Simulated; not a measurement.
# CsHgF3, PBE: a self-consistent calculation at fixed positions

Program: an electronic-structure code (development build), plane waves with its own PAW datasets. The cell matches entry 1527533 of the Crystallography Open Database, at 1.028 times its volume per atom.

## Input

Lengths are in Å, energies in eV and positions fractional. Keys for the starting density, mixing and convergence are left out.

```yaml
crystal:
  lattice:
    - [4.613035, 0.0, 0.0]
    - [0.0, 4.613035, 0.0]
    - [0.0, 0.0, 4.613035]
  atoms:
    - { symbol: Cs, position: [0.0, 0.0, 0.0] }
    - { symbol: Hg, position: [0.5, 0.5, 0.5] }
    - { symbol: F, position: [0.0, 0.5, 0.5] }
    - { symbol: F, position: [0.5, 0.0, 0.5] }
    - { symbol: F, position: [0.5, 0.5, 0.0] }
kpoints:
  mp_grid: { grid: [4, 4, 4], shift: [0.5, 0.5, 0.5] }
magnetization:
  spin_polarized: false
scf:
  occupations: { method: cold, width: 0.1909 }
  lower_state_search: "off"
hamiltonian:
  pseudopotentials: { kind: paw }
  xc: pbe
basis:
  ecutwfc: 420
```

## Result

- Free energy: -21910.8862 eV per cell, -4382.1772 eV per atom (its zero depends on the PAW datasets)
- Energy extrapolated to zero smearing: -21910.8862 eV per cell
- Valence electrons: 50
- k-points at the start of the run: 4
- Spin: not polarised

Electrons near each atom are the smooth valence density's integral over a sphere (radii in Å: Cs 1.40, Hg 1.40, F 0.96). The spheres may overlap, only waves up to 11 Å⁻¹ are summed, and the values aren't ionic charges.

| Atom | Electrons |
|---|---|
| Cs 1 | 6.69 |
| Hg 2 | 18.37 |
| F 3 | 6.65 |
| F 4 | 6.65 |
| F 5 | 6.65 |

Long-wave Fourier components of the smooth valence density, as its integral over the cell times exp(-iG·r), in electrons:

| h k l | d, Å | Re | Im |
|---|---|---|---|
| 0 0 1 | 4.613 | -16.9 | 0.00 |
| 0 1 0 | 4.613 | -16.9 | 0.00 |
| 1 0 0 | 4.613 | -16.9 | 0.00 |
| 0 1 1 | 3.262 | 11.0 | 0.00 |
| 0 1 -1 | 3.262 | 11.0 | 0.00 |
| 1 0 1 | 3.262 | 11.0 | 0.00 |
| 1 0 -1 | 3.262 | 11.0 | 0.00 |
| 1 1 0 | 3.262 | 11.0 | 0.00 |
| 1 -1 0 | 3.262 | 11.0 | 0.00 |
| 1 1 1 | 2.663 | 6.37 | 0.00 |
| 1 1 -1 | 2.663 | 6.37 | 0.00 |
| 1 -1 1 | 2.663 | 6.37 | 0.00 |
| 1 -1 -1 | 2.663 | 6.37 | 0.00 |
| 0 0 2 | 2.307 | 24.7 | 0.00 |

This state isn't known to be the ground state.
